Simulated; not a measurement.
# Cs2Nd6, r2SCAN +U: a self-consistent calculation at fixed positions

Program: an electronic-structure code (development build), plane waves with its own PAW datasets. The cell is a known structure type with other elements put in, at an estimated volume. It was generated, and needn't be a real material.

## Input

Lengths are in Å, energies in eV and positions fractional. Keys for the starting density, mixing and convergence are left out.

```yaml
crystal:
  lattice:
    - [10.22063993, 0.0, 0.0]
    - [0.0, 5.11031996, 0.0]
    - [0.0, 0.0, 5.11031996]
  atoms:
    - { symbol: Cs, position: [0.0, 0.0, 0.0] }
    - { symbol: Cs, position: [0.5, 0.0, 0.0] }
    - { symbol: Nd, position: [0.0, 0.5, 0.5], spin: 3.0 }
    - { symbol: Nd, position: [0.5, 0.5, 0.5], spin: -3.0 }
    - { symbol: Nd, position: [0.25, 0.0, 0.5], spin: 3.0 }
    - { symbol: Nd, position: [0.75, 0.0, 0.5], spin: -3.0 }
    - { symbol: Nd, position: [0.25, 0.5, 0.0], spin: 3.0 }
    - { symbol: Nd, position: [0.75, 0.5, 0.0], spin: -3.0 }
kpoints:
  mp_grid: { grid: [2, 4, 4], shift: [0.5, 0.5, 0.5] }
magnetization:
  spin_polarized: true
scf:
  occupations: { method: fermi_dirac }
hamiltonian:
  pseudopotentials: { kind: paw }
  xc: r2scan
  hubbard:
    projectors: all-electron-ortho-atomic
    sites: [{ species: Nd, l: f, u: 4.4, j: 0.66 }]
basis:
  ecutwfc: 500
```

## Result

- Free energy: -55441.6574 eV per cell, -6930.2072 eV per atom (its zero depends on the PAW datasets)
- Energy extrapolated to zero smearing: -55441.4947 eV per cell
- Valence electrons: 102
- k-points at the start of the run: 16 (the crystal's symmetry wasn't imposed)
- Spin: collinear
- Total spin moment of the cell: about 0.0 μB

Electrons near each atom are the smooth valence density's integral over a sphere (radii in Å: Cs 1.40, Nd 1.40). The spheres may overlap, only waves up to 11 Å⁻¹ are summed, and the values aren't ionic charges. The spin moments are the program's own, from other spheres that don't overlap.

| Atom | Electrons | Spin moment, μB |
|---|---|---|
| Cs 1 | 6.77 | 0.06 |
| Cs 2 | 6.77 | -0.06 |
| Nd 3 | 11.55 | 3.40 |
| Nd 4 | 11.55 | -3.40 |
| Nd 5 | 11.57 | 3.77 |
| Nd 6 | 11.57 | -3.77 |
| Nd 7 | 11.57 | 3.76 |
| Nd 8 | 11.57 | -3.76 |

Long-wave Fourier components of the smooth valence density, as its integral over the cell times exp(-iG·r), in electrons:

| h k l | d, Å | Re | Im |
|---|---|---|---|
| 2 0 0 | 5.110 | -9.07 | 0.00 |
| 0 0 1 | 5.110 | -9.06 | 0.00 |
| 0 1 0 | 5.110 | -9.06 | 0.00 |
| 2 0 1 | 3.614 | -7.72 | 0.00 |
| 2 0 -1 | 3.614 | -7.72 | 0.00 |
| 2 1 0 | 3.614 | -7.72 | 0.00 |
| 2 -1 0 | 3.614 | -7.72 | 0.00 |
| 0 1 1 | 3.614 | -7.81 | 0.00 |
| 0 1 -1 | 3.614 | -7.81 | 0.00 |
| 2 1 1 | 2.950 | 43.4 | 0.03 |
| 2 1 -1 | 2.950 | 43.4 | 0.03 |
| 2 -1 1 | 2.950 | 43.4 | 0.03 |
| 2 -1 -1 | 2.950 | 43.4 | 0.03 |
| 4 0 0 | 2.555 | 34.9 | -0.10 |

This state isn't known to be the ground state. An open f shell has many self-consistent states, and a run often ends in a higher one.
